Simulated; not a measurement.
# Zn2, PBE with spin-orbit coupling: a self-consistent calculation at fixed positions

Program: an electronic-structure code (development build), plane waves with its own PAW datasets. The cell matches entry 9012435 of the Crystallography Open Database, at 1.035 times its volume per atom.

## Input

Lengths are in Å, energies in eV and positions fractional. Keys for the starting density, mixing and convergence are left out.

```yaml
crystal:
  lattice:
    - [2.69017017, 0.0, 0.0]
    - [-1.34508508, 2.32975777, 0.0]
    - [0.0, 0.0, 4.99392046]
  atoms:
    - { symbol: Zn, position: [0.33333, 0.66667, 0.25] }
    - { symbol: Zn, position: [0.66666, 0.33333, 0.75] }
kpoints:
  mp_grid: { grid: [8, 8, 4], shift: [0.0, 0.0, 0.0] }
magnetization:
  noncollinear: true
  spin_orbit: true
scf:
  occupations: { method: fermi_dirac }
hamiltonian:
  pseudopotentials: { kind: paw_fr }
  xc: pbe
basis:
  ecutwfc: 420
```

## Result

- Free energy: -6638.1715 eV per cell, -3319.0858 eV per atom (its zero depends on the PAW datasets)
- Energy extrapolated to zero smearing: -6638.1630 eV per cell
- Valence electrons: 24
- k-points at the start of the run: 30
- Spin: spinor wavefunctions, with every site's spin moment under 0.01 μB

Electrons near each atom are the smooth valence density's integral over a sphere (radii in Å: Zn 1.40). The spheres may overlap, only waves up to 11 Å⁻¹ are summed, and the values aren't ionic charges.

| Atom | Electrons |
|---|---|
| Zn 1 | 11.22 |
| Zn 2 | 11.22 |

Long-wave Fourier components of the smooth valence density, as its integral over the cell times exp(-iG·r), in electrons:

| h k l | d, Å | Re | Im |
|---|---|---|---|
| 0 0 2 | 2.497 | -15.1 | 0.00 |
| 0 1 0 | 2.330 | -7.13 | 0.00 |
| 1 0 0 | 2.330 | -7.13 | 0.00 |
| 1 -1 0 | 2.330 | -7.13 | 0.00 |
| 0 1 1 | 2.111 | 11.5 | 0.00 |
| 0 1 -1 | 2.111 | -11.5 | 0.00 |
| 1 0 1 | 2.111 | -11.5 | 0.00 |
| 1 0 -1 | 2.111 | 11.5 | 0.00 |
| 1 -1 1 | 2.111 | 11.5 | 0.00 |
| 1 -1 -1 | 2.111 | -11.5 | 0.00 |
| 0 1 2 | 1.703 | 5.54 | 0.00 |
| 0 1 -2 | 1.703 | 5.54 | 0.00 |
| 1 0 2 | 1.703 | 5.54 | 0.00 |
| 1 0 -2 | 1.703 | 5.54 | 0.00 |

This state isn't known to be the ground state.
